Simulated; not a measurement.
# CH2O2, B3LYP: a self-consistent calculation at fixed positions

Program: an electronic-structure code (development build), plane waves with its own PAW datasets. The system is an isolated atom, molecule or cluster in a periodic box.

## Input

Lengths are in Å, energies in eV and positions fractional. Keys for the starting density, mixing and convergence are left out.

```yaml
crystal:
  lattice:
    - [12.04532, 0.0, 0.0]
    - [0.0, 12.04532, 0.0]
    - [0.0, 0.0, 12.04532]
  atoms:
    - { symbol: C, position: [0.5, 0.5, 0.5] }
    - { symbol: H, position: [0.546595747, 0.546595747, 0.546595747] }
    - { symbol: H, position: [0.546595747, 0.453404253, 0.453404253] }
    - { symbol: O, position: [0.439003635, 0.560996365, 0.439003635] }
    - { symbol: O, position: [0.439003635, 0.439003635, 0.560996365] }
kpoints:
  mp_grid: { grid: [1, 1, 1], shift: [0, 0, 0] }
magnetization:
  spin_polarized: false
scf:
  occupations: { method: gaussian, width: 0.0929 }
hamiltonian:
  pseudopotentials: { kind: paw }
  xc: b3lyp
basis:
  ecutwfc: 420
```

## Result

- Free energy: -1415.4606 eV per cell, -283.0921 eV per atom (its zero depends on the PAW datasets)
- Valence electrons: 18
- k-points at the start of the run: 1
- Spin: not polarised

Electrons near each atom are the smooth valence density's integral over a sphere (radii in Å: C 1.06, H 0.66, O 0.95). The spheres may overlap, only waves up to 11 Å⁻¹ are summed, and the values aren't ionic charges.

| Atom | Electrons |
|---|---|
| C 1 | 6.09 |
| H 2 | 0.95 |
| H 3 | 0.95 |
| O 4 | 5.79 |
| O 5 | 5.79 |

Long-wave Fourier components of the smooth valence density, as its integral over the cell times exp(-iG·r), in electrons:

| h k l | d, Å | Re | Im |
|---|---|---|---|
| 0 0 1 | 12.045 | -16.6 | 0.00 |
| 0 1 0 | 12.045 | -16.6 | 0.00 |
| 1 0 0 | 12.045 | -16.6 | -4.13 |
| 0 1 1 | 8.517 | 16.9 | 0.00 |
| 0 1 -1 | 8.517 | 13.6 | 0.00 |
| 1 0 1 | 8.517 | 15.2 | 3.72 |
| 1 0 -1 | 8.517 | 15.2 | 3.72 |
| 1 1 0 | 8.517 | 15.2 | 3.72 |
| 1 -1 0 | 8.517 | 15.2 | 3.72 |
| 1 1 1 | 6.954 | -15.5 | -4.01 |
| 1 1 -1 | 6.954 | -12.6 | -2.70 |
| 1 -1 1 | 6.954 | -12.6 | -2.70 |
| 1 -1 -1 | 6.954 | -15.5 | -4.01 |
| 0 0 2 | 6.023 | 12.7 | 0.00 |

A later search on this cell and these settings reached a state 21 meV per atom lower, so the state above isn't the ground state.
